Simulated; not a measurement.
# Ba2B2O5Mg, r2SCAN: a self-consistent calculation at fixed positions

Program: an electronic-structure code (development build), plane waves with its own PAW datasets. The cell is a crystal's, with a point defect. It was generated, and needn't be a real material.

## Input

Lengths are in Å, energies in eV and positions fractional. Keys for the starting density, mixing and convergence are left out.

```yaml
crystal:
  lattice:
    - [2.659239, 4.601713, 0.02747]
    - [-2.613985, 4.575586, -0.002778]
    - [0.01609, -3.044407, 5.479377]
  atoms:
    - { symbol: Ba, position: [0.224327, 0.225634, 0.669252] }
    - { symbol: Ba, position: [0.775035, 0.764364, 0.317127] }
    - { symbol: B, position: [0.396611, 0.427043, 0.23305] }
    - { symbol: B, position: [0.58691, 0.586844, 0.759904] }
    - { symbol: O, position: [0.2676, 0.702993, 0.235972] }
    - { symbol: O, position: [0.270885, 0.252031, 0.235823] }
    - { symbol: O, position: [0.693236, 0.273002, 0.227641] }
    - { symbol: O, position: [0.284827, 0.744681, 0.771869] }
    - { symbol: O, position: [0.743508, 0.735401, 0.769143] }
    - { symbol: Mg, position: [0.990347, 0.005016, 0.989456] }
kpoints:
  mp_grid: { grid: [4, 4, 4], shift: [0.5, 0.5, 0.5] }
magnetization:
  spin_polarized: false
scf:
  occupations: { method: fermi_dirac }
  lower_state_search: "off"
hamiltonian:
  pseudopotentials: { kind: paw }
  xc: r2scan
total_charge: -1
basis:
  ecutwfc: 500
```

## Result

- Free energy: -17011.7488 eV per cell, -1701.1749 eV per atom (its zero depends on the PAW datasets)
- Energy extrapolated to zero smearing: -17011.6922 eV per cell
- Valence electrons: 67
- k-points at the start of the run: 32
- Spin: not polarised

Electrons near each atom are the smooth valence density's integral over a sphere (radii in Å: Ba 1.40, B 1.15, O 0.95, Mg 1.40). The spheres may overlap, only waves up to 11 Å⁻¹ are summed, and the values aren't ionic charges.

| Atom | Electrons |
|---|---|
| Ba 1 | 7.50 |
| Ba 2 | 7.54 |
| B 3 | 6.01 |
| B 4 | 4.33 |
| O 5 | 6.06 |
| O 6 | 5.93 |
| O 7 | 5.95 |
| O 8 | 5.91 |
| O 9 | 5.93 |
| Mg 10 | 9.34 |

Long-wave Fourier components of the smooth valence density, as its integral over the cell times exp(-iG·r), in electrons:

| h k l | d, Å | Re | Im |
|---|---|---|---|
| 0 0 1 | 5.487 | 6.03 | -5.09 |
| 1 0 0 | 4.437 | 2.24 | -4.74 |
| 1 1 -1 | 4.414 | 3.26 | 4.58 |
| 0 1 0 | 4.380 | 2.98 | 4.82 |
| 1 1 0 | 4.017 | 4.65 | 0.95 |
| 0 1 -1 | 3.996 | 14.4 | -1.67 |
| 1 0 -1 | 3.989 | 4.91 | -1.50 |
| 1 0 1 | 3.084 | 5.79 | 2.31 |
| 1 1 -2 | 3.056 | 5.99 | -0.89 |
| 0 1 1 | 3.042 | -2.37 | 2.66 |
| 0 0 2 | 2.744 | -19.7 | -0.08 |
| 1 1 1 | 2.682 | 16.5 | -3.06 |
| 0 1 -2 | 2.677 | 18.2 | -5.59 |
| 1 0 -2 | 2.660 | 15.9 | 3.19 |

This state isn't known to be the ground state.
